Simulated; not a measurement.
# KInF2, r2SCAN: a self-consistent calculation at fixed positions

Program: an electronic-structure code (development build), plane waves with its own PAW datasets. The system is an isolated atom, molecule or cluster in a periodic box.

## Input

Lengths are in Å, energies in eV and positions fractional. Keys for the starting density, mixing and convergence are left out.

```yaml
crystal:
  lattice:
    - [15.407512, 0.0, 0.0]
    - [0.0, 15.407512, 0.0]
    - [0.0, 0.0, 15.407512]
  atoms:
    - { symbol: K, position: [0.5, 0.5, 0.5] }
    - { symbol: In, position: [0.439555509, 0.30202791, 0.340025659] }
    - { symbol: F, position: [0.503037029, 0.401013955, 0.32347659] }
    - { symbol: F, position: [0.386962207, 0.30202791, 0.444836434] }
kpoints:
  mp_grid: { grid: [1, 1, 1], shift: [0.0, 0.0, 0.0] }
magnetization:
  spin_polarized: false
scf:
  occupations: { method: fermi_dirac, width: 0.0476 }
  lower_state_search: "off"
hamiltonian:
  pseudopotentials: { kind: paw }
  xc: r2scan
basis:
  ecutwfc: 500
```

## Result

- Free energy: -8772.9542 eV per cell, -2193.2385 eV per atom (its zero depends on the PAW datasets)
- Energy extrapolated to zero smearing: -8772.9542 eV per cell
- Valence electrons: 36
- k-points at the start of the run: 1
- Spin: not polarised

Electrons near each atom are the smooth valence density's integral over a sphere (radii in Å: K 1.40, In 1.40, F 0.96). The spheres may overlap, only waves up to 11 Å⁻¹ are summed, and the values aren't ionic charges.

| Atom | Electrons |
|---|---|
| K 1 | 7.75 |
| In 2 | 12.23 |
| F 3 | 6.80 |
| F 4 | 6.81 |

Long-wave Fourier components of the smooth valence density, as its integral over the cell times exp(-iG·r), in electrons:

| h k l | d, Å | Re | Im |
|---|---|---|---|
| 0 0 1 | 15.408 | -24.8 | -19.8 |
| 0 1 0 | 15.408 | -20.3 | -23.2 |
| 1 0 0 | 15.408 | -32.6 | -9.33 |
| 0 1 1 | 10.895 | -1.30 | 23.8 |
| 0 1 -1 | 10.895 | 30.7 | 5.19 |
| 1 0 1 | 10.895 | 16.9 | 24.9 |
| 1 0 -1 | 10.895 | 27.6 | -11.3 |
| 1 1 0 | 10.895 | 10.3 | 23.1 |
| 1 -1 0 | 10.895 | 27.8 | -17.5 |
| 1 1 1 | 8.896 | 8.57 | -18.2 |
| 1 1 -1 | 8.896 | -23.4 | -10.6 |
| 1 -1 1 | 8.896 | -33.0 | -3.58 |
| 1 -1 -1 | 8.896 | -7.27 | 23.9 |
| 0 0 2 | 7.704 | 3.59 | 20.6 |

This state isn't known to be the ground state.
